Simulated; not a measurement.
# Zn2Cr2F10, r2SCAN: a self-consistent calculation at fixed positions

Program: an electronic-structure code (development build), plane waves with its own PAW datasets. The cell is a known structure type with other elements put in, at an estimated volume. It was generated, and needn't be a real material.

## Input

Lengths are in Å, energies in eV and positions fractional. Keys for the starting density, mixing and convergence are left out.

```yaml
crystal:
  lattice:
    - [4.34969, 3.187037, 0.0]
    - [4.34969, -3.187037, 0.0]
    - [3.21485, 0.0, -6.752203]
  atoms:
    - { symbol: Zn, position: [0.5333, 0.4667, 0.75] }
    - { symbol: Zn, position: [0.4667, 0.5333, 0.25] }
    - { symbol: Cr, position: [0.0, 0.0, 0.0] }
    - { symbol: Cr, position: [0.0, 0.0, 0.5] }
    - { symbol: F, position: [0.9203, 0.0797, 0.75] }
    - { symbol: F, position: [0.0797, 0.9203, 0.25] }
    - { symbol: F, position: [0.718, 0.313, 0.0334] }
    - { symbol: F, position: [0.687, 0.282, 0.4666] }
    - { symbol: F, position: [0.282, 0.687, 0.9666] }
    - { symbol: F, position: [0.313, 0.718, 0.5334] }
    - { symbol: F, position: [0.7273, 0.7933, 0.1235] }
    - { symbol: F, position: [0.2067, 0.2727, 0.3765] }
    - { symbol: F, position: [0.2727, 0.2067, 0.8765] }
    - { symbol: F, position: [0.7933, 0.7273, 0.6235] }
kpoints:
  mp_grid: { grid: [4, 4, 3], shift: [0.5, 0.5, 0.5] }
magnetization:
  spin_polarized: false
scf:
  occupations: { method: methfessel_paxton, width: 0.1537 }
  lower_state_search: "off"
hamiltonian:
  pseudopotentials: { kind: paw }
  xc: r2scan
basis:
  ecutwfc: 500
```

## Result

- Free energy: -21518.3025 eV per cell, -1537.0216 eV per atom (its zero depends on the PAW datasets)
- Energy extrapolated to zero smearing: -21518.2882 eV per cell
- Valence electrons: 122
- k-points at the start of the run: 16
- Spin: not polarised

Electrons near each atom are the smooth valence density's integral over a sphere (radii in Å: Zn 1.40, Cr 1.40, F 0.96). The spheres may overlap, only waves up to 11 Å⁻¹ are summed, and the values aren't ionic charges.

| Atom | Electrons |
|---|---|
| Zn 1 | 10.90 |
| Zn 2 | 10.90 |
| Cr 3 | 14.16 |
| Cr 4 | 14.16 |
| F 5 | 6.76 |
| F 6 | 6.76 |
| F 7 | 6.73 |
| F 8 | 6.73 |
| F 9 | 6.73 |
| F 10 | 6.73 |
| F 11 | 6.74 |
| F 12 | 6.74 |
| F 13 | 6.74 |
| F 14 | 6.74 |

Long-wave Fourier components of the smooth valence density, as its integral over the cell times exp(-iG·r), in electrons:

| h k l | d, Å | Re | Im |
|---|---|---|---|
| 0 1 0 | 4.949 | 8.78 | 0.00 |
| 1 0 0 | 4.949 | 8.78 | 0.00 |
| 0 1 1 | 4.635 | 6.30 | 0.00 |
| 1 0 1 | 4.635 | -6.30 | 0.00 |
| 1 1 0 | 3.927 | 51.5 | 0.00 |
| 0 1 -1 | 3.559 | -3.14 | 0.00 |
| 1 0 -1 | 3.559 | 3.14 | 0.00 |
| 1 1 2 | 3.376 | 12.1 | 0.00 |
| 0 0 2 | 3.376 | 12.1 | 0.00 |
| 0 1 2 | 3.225 | 42.4 | 0.00 |
| 1 0 2 | 3.225 | 42.4 | 0.00 |
| 1 -1 0 | 3.187 | 42.6 | 0.00 |
| 1 -1 1 | 2.882 | 1.08 | 0.00 |
| 1 -1 -1 | 2.882 | -1.08 | 0.00 |

This state isn't known to be the ground state.
